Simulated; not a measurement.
# Si2Ir2Gd, r2SCAN: a self-consistent calculation at fixed positions

Program: an electronic-structure code (development build), plane waves with its own PAW datasets. The cell is a crystal's, with a point defect. It was generated, and needn't be a real material.

## Input

Lengths are in Å, energies in eV and positions fractional. Keys for the starting density, mixing and convergence are left out.

```yaml
crystal:
  lattice:
    - [0.010587, 4.09431, -0.001493]
    - [4.07519, 0.010587, 0.001782]
    - [2.040683, 2.054297, -5.082272]
  atoms:
    - { symbol: Si, position: [0.389239, 0.375562, 0.248547] }
    - { symbol: Si, position: [0.639394, 0.63332, 0.749208] }
    - { symbol: Ir, position: [0.733522, 0.245992, 0.502588] }
    - { symbol: Ir, position: [0.234198, 0.759205, 0.504439] }
    - { symbol: Gd, position: [0.004052, 0.003333, 0.000792] }
kpoints:
  mp_grid: { grid: [5, 5, 4], shift: [0.0, 0.0, 0.0] }
magnetization:
  spin_polarized: false
scf:
  occupations: { method: fermi_dirac }
  lower_state_search: standard
hamiltonian:
  pseudopotentials: { kind: paw }
  xc: r2scan
basis:
  ecutwfc: 500
```

## Result

- Free energy: -34519.3954 eV per cell, -6903.8791 eV per atom (its zero depends on the PAW datasets)
- Energy extrapolated to zero smearing: -34519.3330 eV per cell
- Valence electrons: 60
- k-points at the start of the run: 51
- Spin: not polarised

Electrons near each atom are the smooth valence density's integral over a sphere (radii in Å: Si 1.40, Ir 1.40, Gd 1.40). The spheres may overlap, only waves up to 11 Å⁻¹ are summed, and the values aren't ionic charges.

| Atom | Electrons |
|---|---|
| Si 1 | 3.96 |
| Si 2 | 4.05 |
| Ir 3 | 16.29 |
| Ir 4 | 16.29 |
| Gd 5 | 15.84 |

Long-wave Fourier components of the smooth valence density, as its integral over the cell times exp(-iG·r), in electrons:

| h k l | d, Å | Re | Im |
|---|---|---|---|
| 0 0 1 | 5.082 | -13.5 | 0.55 |
| 1 0 1 | 3.799 | 10.1 | -0.15 |
| 1 0 0 | 3.797 | 9.91 | -0.09 |
| 0 1 0 | 3.784 | 11.0 | -0.21 |
| 0 1 1 | 3.781 | 8.72 | -0.23 |
| 1 1 1 | 2.896 | -7.14 | -2.00 |
| 1 -1 0 | 2.881 | -7.02 | -2.47 |
| 1 0 2 | 2.611 | 9.93 | -0.42 |
| 1 0 -1 | 2.609 | 10.1 | -0.29 |
| 0 1 -1 | 2.607 | 9.57 | -0.18 |
| 0 1 2 | 2.604 | 11.0 | -0.35 |
| 0 0 2 | 2.541 | 24.1 | -0.84 |
| 1 1 0 | 2.516 | 25.0 | 1.01 |
| 1 1 2 | 2.516 | 25.1 | 0.19 |

This state isn't known to be the ground state.
